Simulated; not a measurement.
# Ru3Zr3Si3, PBE: a self-consistent calculation at fixed positions

Program: an electronic-structure code (development build), plane waves with its own PAW datasets. The cell is strained, with displaced atoms. It was generated, and needn't be a real material.

## Input

Lengths are in Å, energies in eV and positions fractional. Keys for the starting density, mixing and convergence are left out.

```yaml
crystal:
  lattice:
    - [3.423058, 5.791599, 0.006594]
    - [-3.39744, 5.776808, -0.010238]
    - [0.009246, -0.001156, 3.728946]
  atoms:
    - { symbol: Ru, position: [0.244592, 0.742761, 0.048484] }
    - { symbol: Ru, position: [0.751372, 0.000985, 0.968888] }
    - { symbol: Ru, position: [0.009335, 0.203435, 0.035338] }
    - { symbol: Zr, position: [0.585615, 0.417053, 0.582475] }
    - { symbol: Zr, position: [0.411694, 0.020209, 0.534986] }
    - { symbol: Zr, position: [0.988466, 0.605113, 0.525969] }
    - { symbol: Si, position: [0.051665, 0.924702, 0.497389] }
    - { symbol: Si, position: [0.326013, 0.375927, 0.965679] }
    - { symbol: Si, position: [0.63344, 0.733005, 0.998064] }
kpoints:
  mp_grid: { grid: [3, 3, 5], shift: [0.0, 0.5, 0.5] }
magnetization:
  spin_polarized: false
scf:
  occupations: { method: fermi_dirac }
  lower_state_search: "off"
hamiltonian:
  pseudopotentials: { kind: paw }
  xc: pbe
basis:
  ecutwfc: 420
```

## Result

- Free energy: -32099.5503 eV per cell, -3566.6167 eV per atom (its zero depends on the PAW datasets)
- Energy extrapolated to zero smearing: -32099.4758 eV per cell
- Valence electrons: 96
- k-points at the start of the run: 23
- Spin: not polarised

Electrons near each atom are the smooth valence density's integral over a sphere (radii in Å: Ru 1.40, Zr 1.40, Si 1.40). The spheres may overlap, only waves up to 11 Å⁻¹ are summed, and the values aren't ionic charges.

| Atom | Electrons |
|---|---|
| Ru 1 | 15.75 |
| Ru 2 | 15.40 |
| Ru 3 | 15.11 |
| Zr 4 | 10.12 |
| Zr 5 | 10.19 |
| Zr 6 | 10.21 |
| Si 7 | 4.45 |
| Si 8 | 3.98 |
| Si 9 | 3.88 |

Long-wave Fourier components of the smooth valence density, as its integral over the cell times exp(-iG·r), in electrons:

| h k l | d, Å | Re | Im |
|---|---|---|---|
| 1 0 0 | 5.887 | 7.02 | -1.62 |
| 0 1 0 | 5.864 | 11.0 | 2.58 |
| 1 1 0 | 5.784 | 10.1 | 3.72 |
| 0 0 1 | 3.729 | 14.1 | 3.21 |
| 1 -1 0 | 3.410 | -10.3 | 6.54 |
| 2 1 0 | 3.363 | -10.9 | -9.01 |
| 1 2 0 | 3.350 | -16.8 | 3.57 |
| 1 0 1 | 3.156 | 5.38 | -5.43 |
| 0 1 -1 | 3.153 | 11.4 | 0.53 |
| 1 0 -1 | 3.144 | 17.1 | 5.30 |
| 0 1 1 | 3.140 | 15.9 | -1.31 |
| 1 1 -1 | 3.135 | 19.0 | 3.01 |
| 1 1 1 | 3.133 | 10.7 | -2.36 |
| 2 0 0 | 2.943 | 1.55 | -1.56 |

This state isn't known to be the ground state.
